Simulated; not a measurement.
# GeBaAg2Se4, PBE: a self-consistent calculation at fixed positions

Program: an electronic-structure code (development build), plane waves with its own PAW datasets. The cell matches entry 1509698 of the Crystallography Open Database, at 1.023 times its volume per atom.

## Input

Lengths are in Å, energies in eV and positions fractional. Keys for the starting density, mixing and convergence are left out.

```yaml
crystal:
  lattice:
    - [-3.555951, 3.659234, 4.158014]
    - [3.555951, -3.659234, 4.158014]
    - [3.555951, 3.659234, -4.158014]
  atoms:
    - { symbol: Ge, position: [0.5, 0.5, 0.0] }
    - { symbol: Ba, position: [0.0, 0.0, 0.0] }
    - { symbol: Ag, position: [0.7092, 0.2092, 0.5] }
    - { symbol: Ag, position: [0.2908, 0.7908, 0.5] }
    - { symbol: Se, position: [0.85125, 0.85325, 0.384] }
    - { symbol: Se, position: [0.46925, 0.46725, 0.616] }
    - { symbol: Se, position: [0.14875, 0.53275, 0.002] }
    - { symbol: Se, position: [0.53075, 0.14675, 0.998] }
kpoints:
  mp_grid: { grid: [4, 4, 4], shift: [0.5, 0.5, 0.5] }
magnetization:
  spin_polarized: false
scf:
  occupations: { method: fermi_dirac }
  lower_state_search: "off"
hamiltonian:
  pseudopotentials: { kind: paw }
  xc: pbe
basis:
  ecutwfc: 420
```

## Result

- Free energy: -47307.7079 eV per cell, -5913.4635 eV per atom (its zero depends on the PAW datasets)
- Energy extrapolated to zero smearing: -47307.7062 eV per cell
- Valence electrons: 126
- k-points at the start of the run: 17
- Spin: not polarised

Electrons near each atom are the smooth valence density's integral over a sphere (radii in Å: Ge 1.40, Ba 1.40, Ag 1.40, Se 1.40). The spheres may overlap, only waves up to 11 Å⁻¹ are summed, and the values aren't ionic charges.

| Atom | Electrons |
|---|---|
| Ge 1 | 13.14 |
| Ba 2 | 7.30 |
| Ag 3 | 17.98 |
| Ag 4 | 17.98 |
| Se 5 | 15.07 |
| Se 6 | 15.07 |
| Se 7 | 15.07 |
| Se 8 | 15.07 |

Long-wave Fourier components of the smooth valence density, as its integral over the cell times exp(-iG·r), in electrons:

| h k l | d, Å | Re | Im |
|---|---|---|---|
| 0 1 -1 | 5.494 | -24.7 | 0.00 |
| 1 0 0 | 5.494 | -24.7 | 0.00 |
| 0 1 0 | 5.405 | -7.45 | 0.00 |
| 1 0 -1 | 5.405 | -7.45 | 0.00 |
| 0 0 1 | 5.100 | -7.19 | 0.00 |
| 1 -1 0 | 5.100 | -7.19 | 0.00 |
| 1 1 -1 | 4.158 | -32.0 | 0.00 |
| 1 -1 1 | 3.659 | 7.75 | 0.00 |
| 1 -1 -1 | 3.556 | 6.72 | 0.00 |
| 0 2 -1 | 3.223 | 34.4 | -35.9 |
| 1 1 0 | 3.223 | 34.4 | 35.9 |
| 1 1 -2 | 3.223 | 34.4 | 35.9 |
| 2 0 -1 | 3.223 | 34.4 | -35.9 |
| 0 1 -2 | 3.030 | 6.37 | -23.6 |

This state isn't known to be the ground state.
